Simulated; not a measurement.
# H6Rb2Na4Pd2, PBE: a self-consistent calculation at fixed positions

Program: an electronic-structure code (development build), plane waves with its own PAW datasets. The cell is a slab in vacuum. It was generated, and needn't be a real material.

## Input

Lengths are in Å, energies in eV and positions fractional. Keys for the starting density, mixing and convergence are left out.

```yaml
crystal:
  lattice:
    - [6.41165, 0.0, 0.0]
    - [-0.080218, -8.207911, 0.0]
    - [0.0, 0.0, 12.923747]
  atoms:
    - { symbol: H, position: [0.196519, 0.557377, 0.252683] }
    - { symbol: H, position: [0.238279, 0.342671, 0.118396] }
    - { symbol: H, position: [0.736107, 0.926919, 0.058029] }
    - { symbol: H, position: [0.734494, 0.155644, 0.208636] }
    - { symbol: Rb, position: [0.741948, 0.569484, 0.106865] }
    - { symbol: Rb, position: [0.22568, 0.937794, 0.194228] }
    - { symbol: H, position: [0.239681, 0.650515, 0.073545] }
    - { symbol: H, position: [0.701733, 0.873136, 0.255804] }
    - { symbol: Na, position: [0.415627, 0.318801, 0.270672] }
    - { symbol: Na, position: [0.973751, 0.311492, 0.276132] }
    - { symbol: Na, position: [0.989632, 0.191779, 0.041054] }
    - { symbol: Na, position: [0.501407, 0.205455, 0.025977] }
    - { symbol: Pd, position: [0.219404, 0.53886, 0.144338] }
    - { symbol: Pd, position: [0.745767, 0.970812, 0.165087] }
kpoints:
  mp_grid: { grid: [3, 3, 1], shift: [0.0, 0.5, 0.0] }
magnetization:
  spin_polarized: false
scf:
  occupations: { method: fermi_dirac }
  lower_state_search: "off"
hamiltonian:
  pseudopotentials: { kind: paw }
  xc: pbe
basis:
  ecutwfc: 420
```

## Result

- Free energy: -26517.2397 eV per cell, -1894.0885 eV per atom (its zero depends on the PAW datasets)
- Energy extrapolated to zero smearing: -26517.2300 eV per cell
- Valence electrons: 96
- k-points at the start of the run: 5
- Spin: not polarised

Electrons near each atom are the smooth valence density's integral over a sphere (radii in Å: H 0.66, Rb 1.40, Na 1.40, Pd 1.40). The spheres may overlap, only waves up to 11 Å⁻¹ are summed, and the values aren't ionic charges.

| Atom | Electrons |
|---|---|
| H 1 | 0.82 |
| H 2 | 0.68 |
| H 3 | 0.80 |
| H 4 | 0.68 |
| Rb 5 | 7.48 |
| Rb 6 | 7.48 |
| H 7 | 0.99 |
| H 8 | 0.79 |
| Na 9 | 8.31 |
| Na 10 | 8.31 |
| Na 11 | 8.31 |
| Na 12 | 8.25 |
| Pd 13 | 18.05 |
| Pd 14 | 17.90 |

Long-wave Fourier components of the smooth valence density, as its integral over the cell times exp(-iG·r), in electrons:

| h k l | d, Å | Re | Im |
|---|---|---|---|
| 0 0 1 | 12.924 | 46.8 | -67.9 |
| 0 1 0 | 8.208 | -0.92 | -16.9 |
| 0 1 1 | 6.929 | -6.06 | -3.62 |
| 0 1 -1 | 6.929 | 9.09 | -7.05 |
| 0 0 2 | 6.462 | -18.0 | -47.0 |
| 1 0 0 | 6.411 | 4.44 | -1.74 |
| 1 0 1 | 5.743 | -1.82 | -2.54 |
| 1 0 -1 | 5.743 | 4.25 | 6.39 |
| 0 1 2 | 5.077 | 8.60 | -3.41 |
| 0 1 -2 | 5.077 | -7.07 | -2.20 |
| 1 -1 0 | 5.077 | -0.97 | 23.6 |
| 1 1 0 | 5.029 | -3.48 | 23.5 |
| 1 -1 1 | 4.725 | 18.9 | 11.4 |
| 1 -1 -1 | 4.725 | -21.2 | 9.94 |

This state isn't known to be the ground state.
